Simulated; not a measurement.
# Au2Zr2, PBE: a self-consistent calculation at fixed positions

Program: an electronic-structure code (development build), plane waves with its own PAW datasets. The cell is a known structure type with other elements put in, then strained and with its atoms displaced. It was generated, and needn't be a real material.

## Input

Lengths are in Å, energies in eV and positions fractional. Keys for the starting density, mixing and convergence are left out.

```yaml
crystal:
  lattice:
    - [3.396271, 0.007377, -0.004535]
    - [0.007377, 3.382663, 0.001254]
    - [-0.008634, 0.002387, 6.618548]
  atoms:
    - { symbol: Au, position: [0.078635, 0.45412, 0.108124] }
    - { symbol: Au, position: [0.511694, 0.016106, 0.864786] }
    - { symbol: Zr, position: [0.969703, 0.499909, 0.638722] }
    - { symbol: Zr, position: [0.507072, 0.013902, 0.331977] }
kpoints:
  mp_grid: { grid: [5, 5, 3], shift: [0.5, 0.5, 0.0] }
magnetization:
  spin_polarized: false
scf:
  occupations: { method: gaussian, width: 0.0335 }
  lower_state_search: "off"
hamiltonian:
  pseudopotentials: { kind: paw }
  xc: pbe
basis:
  ecutwfc: 420
```

## Result

- Free energy: -34667.8455 eV per cell, -8666.9614 eV per atom (its zero depends on the PAW datasets)
- Energy extrapolated to zero smearing: -34667.8445 eV per cell
- Valence electrons: 62
- k-points at the start of the run: 38
- Spin: not polarised

Electrons near each atom are the smooth valence density's integral over a sphere (radii in Å: Au 1.40, Zr 1.40). The spheres may overlap, only waves up to 11 Å⁻¹ are summed, and the values aren't ionic charges.

| Atom | Electrons |
|---|---|
| Au 1 | 18.08 |
| Au 2 | 18.06 |
| Zr 3 | 10.10 |
| Zr 4 | 10.15 |

Long-wave Fourier components of the smooth valence density, as its integral over the cell times exp(-iG·r), in electrons:

| h k l | d, Å | Re | Im |
|---|---|---|---|
| 0 0 1 | 6.619 | 12.9 | 1.02 |
| 1 0 0 | 3.396 | -1.65 | -3.61 |
| 0 1 0 | 3.383 | 0.45 | -5.58 |
| 0 0 2 | 3.309 | -3.47 | -0.66 |
| 1 0 -1 | 3.025 | 4.31 | 1.10 |
| 1 0 1 | 3.018 | -5.34 | -10.4 |
| 0 1 1 | 3.013 | -1.81 | 3.09 |
| 0 1 -1 | 3.011 | 1.53 | -9.34 |
| 1 1 0 | 2.402 | -26.6 | 3.23 |
| 1 -1 0 | 2.392 | -24.1 | 5.22 |
| 1 0 -2 | 2.373 | 8.55 | 23.3 |
| 1 0 2 | 2.367 | 0.06 | -25.6 |
| 0 1 2 | 2.366 | -5.71 | 24.9 |
| 0 1 -2 | 2.365 | -3.11 | -25.3 |

This state isn't known to be the ground state.
